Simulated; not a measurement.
# Na2Se2Br6, PBE: a self-consistent calculation at fixed positions

Program: an electronic-structure code (development build), plane waves with its own PAW datasets. The cell is a known structure type with other elements put in, at an estimated volume. It was generated, and needn't be a real material.

## Input

Lengths are in Å, energies in eV and positions fractional. Keys for the starting density, mixing and convergence are left out.

```yaml
crystal:
  lattice:
    - [3.530666, 6.11529, 0.0]
    - [-3.530666, 6.11529, 0.0]
    - [0.0, 0.0, 6.031473]
  atoms:
    - { symbol: Na, position: [0.0, 0.0, 0.0] }
    - { symbol: Na, position: [0.0, 0.0, 0.5] }
    - { symbol: Se, position: [0.3333, 0.3334, 0.75] }
    - { symbol: Se, position: [0.6666, 0.6667, 0.25] }
    - { symbol: Br, position: [0.157, 0.686, 0.25] }
    - { symbol: Br, position: [0.314, 0.843, 0.75] }
    - { symbol: Br, position: [0.157, 0.157, 0.25] }
    - { symbol: Br, position: [0.843, 0.314, 0.75] }
    - { symbol: Br, position: [0.686, 0.157, 0.25] }
    - { symbol: Br, position: [0.843, 0.843, 0.75] }
kpoints:
  mp_grid: { grid: [3, 3, 3], shift: [0.0, 0.0, 0.5] }
magnetization:
  spin_polarized: false
scf:
  occupations: { method: fermi_dirac }
  lower_state_search: "off"
hamiltonian:
  pseudopotentials: { kind: paw }
  xc: pbe
basis:
  ecutwfc: 420
```

## Result

- Free energy: -30605.9402 eV per cell, -3060.5940 eV per atom (its zero depends on the PAW datasets)
- Energy extrapolated to zero smearing: -30605.6843 eV per cell
- Valence electrons: 92
- k-points at the start of the run: 8
- Spin: not polarised

Electrons near each atom are the smooth valence density's integral over a sphere (radii in Å: Na 1.40, Se 1.40, Br 1.40). The spheres may overlap, only waves up to 11 Å⁻¹ are summed, and the values aren't ionic charges.

| Atom | Electrons |
|---|---|
| Na 1 | 9.14 |
| Na 2 | 9.14 |
| Se 3 | 14.33 |
| Se 4 | 14.33 |
| Br 5 | 5.99 |
| Br 6 | 5.99 |
| Br 7 | 5.99 |
| Br 8 | 5.99 |
| Br 9 | 5.99 |
| Br 10 | 5.99 |

Long-wave Fourier components of the smooth valence density, as its integral over the cell times exp(-iG·r), in electrons:

| h k l | d, Å | Re | Im |
|---|---|---|---|
| 0 1 0 | 6.115 | 10.1 | 0.00 |
| 1 0 0 | 6.115 | 10.1 | 0.00 |
| 1 1 0 | 6.115 | 10.1 | 0.00 |
| 0 1 1 | 4.294 | 15.4 | -0.01 |
| 0 1 -1 | 4.294 | -15.4 | 0.01 |
| 1 0 1 | 4.294 | 15.4 | 0.01 |
| 1 0 -1 | 4.294 | -15.4 | -0.01 |
| 1 1 1 | 4.294 | -15.4 | 0.00 |
| 1 1 -1 | 4.294 | 15.4 | 0.00 |
| 1 -1 0 | 3.531 | 30.7 | 0.01 |
| 1 2 0 | 3.531 | 30.7 | -0.01 |
| 2 1 0 | 3.531 | 30.7 | 0.01 |
| 0 2 0 | 3.058 | -6.03 | 0.01 |
| 2 0 0 | 3.058 | -6.03 | -0.01 |

This state isn't known to be the ground state.
